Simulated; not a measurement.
# Si3LaCo, a composed functional: a self-consistent calculation at fixed positions

Program: an electronic-structure code (development build), plane waves with its own PAW datasets. The cell is a known structure type with other elements put in, at an estimated volume. It was generated, and needn't be a real material.

## Input

Lengths are in Å, energies in eV and positions fractional. Keys for the starting density, mixing and convergence are left out.

```yaml
crystal:
  lattice:
    - [0.0, 4.19928, 0.0]
    - [4.19928, 0.0, 0.0]
    - [2.09964, 2.09964, -4.763326]
  atoms:
    - { symbol: Si, position: [0.7702, 0.7702, 0.4596] }
    - { symbol: La, position: [0.3361, 0.3361, 0.3278] }
    - { symbol: Si, position: [0.6008, 0.1008, 0.7984] }
    - { symbol: Si, position: [0.1008, 0.6008, 0.7984] }
    - { symbol: Co, position: [0.0, 0.0, 0.0] }
kpoints:
  mp_grid: { grid: [3, 3, 3], shift: [0, 0, 0] }
magnetization:
  spin_polarized: false
scf:
  occupations: { method: fermi_dirac, width: 0.0434 }
hamiltonian:
  pseudopotentials: { kind: paw }
  xc: { exchange: pbe, correlation: pbe, exx: { coeff: 0.324 } }
basis:
  ecutwfc: 420
```

## Result

The hybrid ran on the mesh above. Its free energy and density were then corrected to a 5×5×4 mesh, by adding the change that a PBE run showed between the two meshes.

- Free energy: -13290.8560 eV per cell, -2658.1712 eV per atom (its zero depends on the PAW datasets)
- Valence electrons: 40
- k-points at the start of the run: 6
- Spin: not polarised

Electrons near each atom are the smooth valence density's integral over a sphere (radii in Å: Si 1.40, La 1.40, Co 1.39). The spheres may overlap, only waves up to 11 Å⁻¹ are summed, and the values aren't ionic charges.

| Atom | Electrons |
|---|---|
| Si 1 | 3.58 |
| La 2 | 8.26 |
| Si 3 | 3.47 |
| Si 4 | 3.47 |
| Co 5 | 17.42 |

Long-wave Fourier components of the smooth valence density, as its integral over the cell times exp(-iG·r), in electrons:

| h k l | d, Å | Re | Im |
|---|---|---|---|
| 0 0 1 | 4.763 | 10.8 | -2.27 |
| 0 1 0 | 3.842 | 11.5 | -3.06 |
| 0 1 1 | 3.842 | 11.5 | 3.06 |
| 1 0 0 | 3.842 | 11.5 | -3.06 |
| 1 0 1 | 3.842 | 11.5 | 3.06 |
| 1 1 1 | 2.969 | 15.5 | 0.00 |
| 1 -1 0 | 2.969 | 15.5 | 0.00 |
| 0 1 2 | 2.533 | 14.1 | 0.68 |
| 0 1 -1 | 2.533 | 14.1 | -0.68 |
| 1 0 2 | 2.533 | 14.1 | 0.68 |
| 1 0 -1 | 2.533 | 14.1 | -0.68 |
| 1 1 0 | 2.520 | 9.32 | 3.55 |
| 1 1 2 | 2.520 | 9.32 | -3.55 |
| 1 -1 1 | 2.520 | 9.32 | -3.55 |

This state isn't known to be the ground state.
